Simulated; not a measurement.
# Si2O2Na4, a composed functional: a self-consistent calculation at fixed positions

Program: an electronic-structure code (development build), plane waves with its own PAW datasets. The cell is a known structure type with other elements put in, then strained and with its atoms displaced. It was generated, and needn't be a real material.

## Input

Lengths are in Å, energies in eV and positions fractional. Keys for the starting density, mixing and convergence are left out.

```yaml
crystal:
  lattice:
    - [4.412081, 3.531397, 0.023005]
    - [4.370252, -3.479577, 0.021415]
    - [-0.026579, -0.001179, -5.206061]
  atoms:
    - { symbol: Si, position: [0.788426, 0.215763, 0.752382] }
    - { symbol: Si, position: [0.23599, 0.75597, 0.241562] }
    - { symbol: O, position: [0.494652, 0.51466, 0.003168] }
    - { symbol: O, position: [0.49909, 0.486833, 0.503855] }
    - { symbol: Na, position: [0.333945, 0.036506, 0.731899] }
    - { symbol: Na, position: [0.688413, 0.971761, 0.241375] }
    - { symbol: Na, position: [0.026047, 0.314479, 0.240536] }
    - { symbol: Na, position: [0.97478, 0.690208, 0.734755] }
kpoints:
  mp_grid: { grid: [3, 4, 4], shift: [0.0, 0.5, 0.5] }
magnetization:
  spin_polarized: false
scf:
  occupations: { method: fermi_dirac, width: 0.0459 }
  lower_state_search: "off"
hamiltonian:
  pseudopotentials: { kind: paw }
  xc: { exchange: slater, correlation: none }
basis:
  ecutwfc: 420
```

## Result

- Free energy: -8011.0995 eV per cell, -1001.3874 eV per atom (its zero depends on the PAW datasets)
- Energy extrapolated to zero smearing: -8011.0763 eV per cell
- Valence electrons: 56
- k-points at the start of the run: 24
- Spin: not polarised

Electrons near each atom are the smooth valence density's integral over a sphere (radii in Å: Si 1.40, O 0.95, Na 1.40). The spheres may overlap, only waves up to 11 Å⁻¹ are summed, and the values aren't ionic charges.

| Atom | Electrons |
|---|---|
| Si 1 | 2.82 |
| Si 2 | 2.87 |
| O 3 | 5.31 |
| O 4 | 5.29 |
| Na 5 | 8.29 |
| Na 6 | 8.29 |
| Na 7 | 8.31 |
| Na 8 | 8.31 |

Long-wave Fourier components of the smooth valence density, as its integral over the cell times exp(-iG·r), in electrons:

| h k l | d, Å | Re | Im |
|---|---|---|---|
| 1 0 0 | 5.511 | -1.55 | 0.20 |
| 0 1 0 | 5.447 | -0.92 | -0.24 |
| 0 0 1 | 5.206 | -0.58 | 0.01 |
| 1 1 0 | 4.391 | -2.33 | 1.24 |
| 1 0 -1 | 3.797 | -7.21 | 1.38 |
| 0 1 -1 | 3.775 | 6.75 | -0.21 |
| 1 0 1 | 3.772 | 7.29 | 0.03 |
| 0 1 1 | 3.752 | -7.39 | 0.53 |
| 1 -1 0 | 3.505 | 0.25 | 0.86 |
| 1 1 -1 | 3.373 | 1.38 | 0.10 |
| 1 1 1 | 3.340 | -0.29 | -1.52 |
| 1 -1 -1 | 2.908 | -24.3 | 3.21 |
| 1 -1 1 | 2.907 | 24.5 | 2.65 |
| 2 0 0 | 2.755 | 11.4 | 1.55 |

This state isn't known to be the ground state.
